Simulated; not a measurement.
# CaSb2O6, r2SCAN: a self-consistent calculation at fixed positions

Program: an electronic-structure code (development build), plane waves with its own PAW datasets. The cell matches entry 2009656 of the Crystallography Open Database, at 0.976 times its volume per atom.

## Input

Lengths are in Å, energies in eV and positions fractional. Keys for the starting density, mixing and convergence are left out.

```yaml
crystal:
  lattice:
    - [5.198475, 0.0, 0.0]
    - [-2.599238, 4.502015, 0.0]
    - [0.0, 0.0, 4.981827]
  atoms:
    - { symbol: Ca, position: [0.0, 0.0, 0.0] }
    - { symbol: Sb, position: [0.33333, 0.66667, 0.5] }
    - { symbol: Sb, position: [0.66667, 0.33333, 0.5] }
    - { symbol: O, position: [0.373, 0.0, 0.2899] }
    - { symbol: O, position: [0.0, 0.373, 0.2899] }
    - { symbol: O, position: [0.627, 0.627, 0.2899] }
    - { symbol: O, position: [0.0, 0.627, 0.7101] }
    - { symbol: O, position: [0.627, 0.0, 0.7101] }
    - { symbol: O, position: [0.373, 0.373, 0.7101] }
kpoints:
  mp_grid: { grid: [4, 4, 4], shift: [0.0, 0.0, 0.5] }
magnetization:
  spin_polarized: false
scf:
  occupations: { method: fermi_dirac }
  lower_state_search: "off"
hamiltonian:
  pseudopotentials: { kind: paw }
  xc: r2scan
basis:
  ecutwfc: 500
```

## Result

- Free energy: -18234.1283 eV per cell, -2026.0143 eV per atom (its zero depends on the PAW datasets)
- Energy extrapolated to zero smearing: -18234.1283 eV per cell
- Valence electrons: 76
- k-points at the start of the run: 10
- Spin: not polarised

Electrons near each atom are the smooth valence density's integral over a sphere (radii in Å: Ca 1.40, Sb 1.40, O 0.95). The spheres may overlap, only waves up to 11 Å⁻¹ are summed, and the values aren't ionic charges.

| Atom | Electrons |
|---|---|
| Ca 1 | 8.41 |
| Sb 2 | 14.31 |
| Sb 3 | 14.31 |
| O 4 | 5.86 |
| O 5 | 5.86 |
| O 6 | 5.86 |
| O 7 | 5.86 |
| O 8 | 5.86 |
| O 9 | 5.86 |

Long-wave Fourier components of the smooth valence density, as its integral over the cell times exp(-iG·r), in electrons:

| h k l | d, Å | Re | Im |
|---|---|---|---|
| 0 0 1 | 4.982 | -23.9 | 0.00 |
| 1 0 0 | 4.502 | -8.12 | 0.00 |
| 1 -1 0 | 4.502 | -8.12 | 0.00 |
| 0 1 0 | 4.502 | -8.12 | 0.00 |
| 1 0 1 | 3.340 | 16.4 | 0.00 |
| 1 0 -1 | 3.340 | 16.4 | 0.00 |
| 1 -1 1 | 3.340 | 16.4 | 0.00 |
| 1 -1 -1 | 3.340 | 16.4 | 0.00 |
| 0 1 1 | 3.340 | 16.4 | 0.00 |
| 0 1 -1 | 3.340 | 16.4 | 0.00 |
| 2 -1 0 | 2.599 | 8.73 | 0.00 |
| 1 1 0 | 2.599 | 8.73 | 0.00 |
| 1 -2 0 | 2.599 | 8.73 | 0.00 |
| 0 0 2 | 2.491 | -0.83 | 0.00 |

This state isn't known to be the ground state.
